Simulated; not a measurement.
# Zr8S8Ge7In, PBE: a self-consistent calculation at fixed positions

Program: an electronic-structure code (development build), plane waves with its own PAW datasets. The cell is a crystal's, with a point defect. It was generated, and needn't be a real material.

## Input

Lengths are in Å, energies in eV and positions fractional. Keys for the starting density, mixing and convergence are left out.

```yaml
crystal:
  lattice:
    - [7.061696, -0.160837, -0.099349]
    - [-0.160837, 7.165106, 0.060527]
    - [3.420991, -0.01349, 8.092786]
  atoms:
    - { symbol: Zr, position: [0.353937, 0.240394, 0.276846] }
    - { symbol: Zr, position: [0.343582, 0.751011, 0.26641] }
    - { symbol: Zr, position: [0.870048, 0.251096, 0.260907] }
    - { symbol: Zr, position: [0.875173, 0.749409, 0.28003] }
    - { symbol: Zr, position: [0.367657, 0.011984, 0.723566] }
    - { symbol: Zr, position: [0.400638, 0.504082, 0.738752] }
    - { symbol: Zr, position: [0.890599, 0.996631, 0.715776] }
    - { symbol: Zr, position: [0.910937, 0.50384, 0.696195] }
    - { symbol: S, position: [0.205641, 0.24846, 0.624172] }
    - { symbol: S, position: [0.188085, 0.749871, 0.621902] }
    - { symbol: S, position: [0.705669, 0.261378, 0.61609] }
    - { symbol: S, position: [0.693337, 0.759713, 0.621222] }
    - { symbol: S, position: [0.070474, 0.989723, 0.377577] }
    - { symbol: S, position: [0.068338, 0.500303, 0.377295] }
    - { symbol: S, position: [0.566267, 0.999132, 0.385572] }
    - { symbol: S, position: [0.540512, 0.487849, 0.395848] }
    - { symbol: Ge, position: [0.995181, 0.99588, 0.013431] }
    - { symbol: Ge, position: [0.005545, 0.501901, 0.011188] }
    - { symbol: Ge, position: [0.518044, 0.991716, 0.989716] }
    - { symbol: Ge, position: [0.499937, 0.501927, 0.995441] }
    - { symbol: Ge, position: [0.224706, 0.254943, 0.008972] }
    - { symbol: Ge, position: [0.247934, 0.746289, 0.986679] }
    - { symbol: Ge, position: [0.748359, 0.239442, 0.003566] }
    - { symbol: In, position: [0.758609, 0.756216, 0.00604] }
kpoints:
  mp_grid: { grid: [3, 3, 3], shift: [0.0, 0.0, 0.5] }
magnetization:
  spin_polarized: false
scf:
  occupations: { method: fermi_dirac }
  lower_state_search: "off"
hamiltonian:
  pseudopotentials: { kind: paw }
  xc: pbe
basis:
  ecutwfc: 420
```

## Result

- Free energy: -76372.9298 eV per cell, -3182.2054 eV per atom (its zero depends on the PAW datasets)
- Energy extrapolated to zero smearing: -76372.8346 eV per cell
- Valence electrons: 255
- k-points at the start of the run: 14
- Spin: not polarised

Electrons near each atom are the smooth valence density's integral over a sphere (radii in Å: Zr 1.40, S 1.32, Ge 1.40, In 1.40). The spheres may overlap, only waves up to 11 Å⁻¹ are summed, and the values aren't ionic charges.

| Atom | Electrons |
|---|---|
| Zr 1 | 10.05 |
| Zr 2 | 10.13 |
| Zr 3 | 10.18 |
| Zr 4 | 10.13 |
| Zr 5 | 10.09 |
| Zr 6 | 10.16 |
| Zr 7 | 10.13 |
| Zr 8 | 10.15 |
| S 9 | 5.56 |
| S 10 | 5.53 |
| S 11 | 5.49 |
| S 12 | 5.53 |
| S 13 | 5.59 |
| S 14 | 5.59 |
| S 15 | 5.43 |
| S 16 | 5.40 |
| Ge 17 | 13.53 |
| Ge 18 | 13.44 |
| Ge 19 | 13.35 |
| Ge 20 | 13.35 |
| Ge 21 | 13.41 |
| Ge 22 | 13.47 |
| Ge 23 | 13.31 |
| In 24 | 12.10 |

Long-wave Fourier components of the smooth valence density, as the integral over the cell of the density times exp(-iG·r), in electrons:

| h k l | d, Å | Re | Im |
|---|---|---|---|
| 0 0 1 | 8.139 | 58.4 | -1.31 |
| 0 1 0 | 7.159 | 1.14 | 0.00 |
| 1 0 0 | 6.537 | 6.17 | -4.22 |
| 1 0 1 | 6.410 | 0.73 | -5.55 |
| 0 1 1 | 5.418 | -0.77 | -1.02 |
| 0 1 -1 | 5.334 | 2.45 | -0.39 |
| 1 -1 0 | 4.947 | -1.34 | 2.92 |
| 1 -1 1 | 4.860 | -1.41 | 8.70 |
| 1 1 0 | 4.716 | 2.25 | 4.08 |
| 1 1 1 | 4.695 | 4.37 | 2.50 |
| 1 0 -1 | 4.358 | 0.24 | 3.29 |
| 1 0 2 | 4.246 | 4.97 | -5.62 |
| 0 0 2 | 4.070 | 30.8 | -5.82 |
| 1 -1 -1 | 3.791 | -1.63 | 6.71 |

This state isn't known to be the ground state.
